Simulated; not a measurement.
# Pr2O4, LDA: a self-consistent calculation at fixed positions

Program: an electronic-structure code (development build), plane waves with its own PAW datasets. The cell is a known structure type with other elements put in, at an estimated volume. It was generated, and needn't be a real material.

## Input

Lengths are in Å, energies in eV and positions fractional. Keys for the starting density, mixing and convergence are left out.

```yaml
crystal:
  lattice:
    - [2.72438549, 2.72438549, 0.0]
    - [-2.72438549, 2.72438549, 0.0]
    - [0.0, 0.0, 5.44877097]
  atoms:
    - { symbol: Pr, position: [0.0, 0.0, 0.0], spin: 1.0 }
    - { symbol: Pr, position: [0.5, 0.5, 0.5], spin: 1.0 }
    - { symbol: O, position: [0.5, 0.0, 0.25] }
    - { symbol: O, position: [0.0, 0.5, 0.75] }
    - { symbol: O, position: [0.5, 0.0, 0.75] }
    - { symbol: O, position: [0.0, 0.5, 0.25] }
kpoints:
  mp_grid: { grid: [5, 5, 4], shift: [0.5, 0.5, 0.5] }
magnetization:
  spin_polarized: true
scf:
  occupations: { method: gaussian, width: 0.0525 }
hamiltonian:
  pseudopotentials: { kind: paw }
  xc: lda
basis:
  ecutwfc: 420
```

## Result

- Free energy: -15734.9319 eV per cell, -2622.4886 eV per atom (its zero depends on the PAW datasets)
- Energy extrapolated to zero smearing: -15734.9145 eV per cell
- Valence electrons: 50
- k-points at the start of the run: 12
- Spin: collinear
- Total spin moment of the cell: about 2.0 μB

Electrons near each atom are the smooth valence density's integral over a sphere (radii in Å: Pr 1.40, O 0.95). The spheres may overlap, only waves up to 11 Å⁻¹ are summed, and the values aren't ionic charges. The spin moments are the program's own, from other spheres that don't overlap.

| Atom | Electrons | Spin moment, μB |
|---|---|---|
| Pr 1 | 10.52 | 1.14 |
| Pr 2 | 10.52 | 1.14 |
| O 3 | 5.62 | -0.11 |
| O 4 | 5.62 | -0.11 |
| O 5 | 5.62 | -0.11 |
| O 6 | 5.62 | -0.11 |

Long-wave Fourier components of the smooth valence density, as its integral over the cell times exp(-iG·r), in electrons:

| h k l | d, Å | Re | Im |
|---|---|---|---|
| 1 0 1 | 3.146 | 11.9 | 0.00 |
| 1 0 -1 | 3.146 | 11.9 | 0.00 |
| 0 1 1 | 3.146 | 11.9 | 0.00 |
| 0 1 -1 | 3.146 | 11.9 | 0.00 |
| 1 1 0 | 2.724 | -7.26 | 0.00 |
| 1 -1 0 | 2.724 | -7.26 | 0.00 |
| 0 0 2 | 2.724 | -7.26 | 0.00 |
| 2 0 0 | 1.926 | 15.4 | 0.00 |
| 0 2 0 | 1.926 | 15.4 | 0.00 |
| 1 1 2 | 1.926 | 15.4 | 0.00 |
| 1 1 -2 | 1.926 | 15.4 | 0.00 |
| 1 -1 2 | 1.926 | 15.4 | 0.00 |
| 1 -1 -2 | 1.926 | 15.4 | 0.00 |
| 1 -2 1 | 1.643 | 1.94 | 0.00 |

This state isn't known to be the ground state. An open f shell has many self-consistent states, and a run often ends in a higher one.
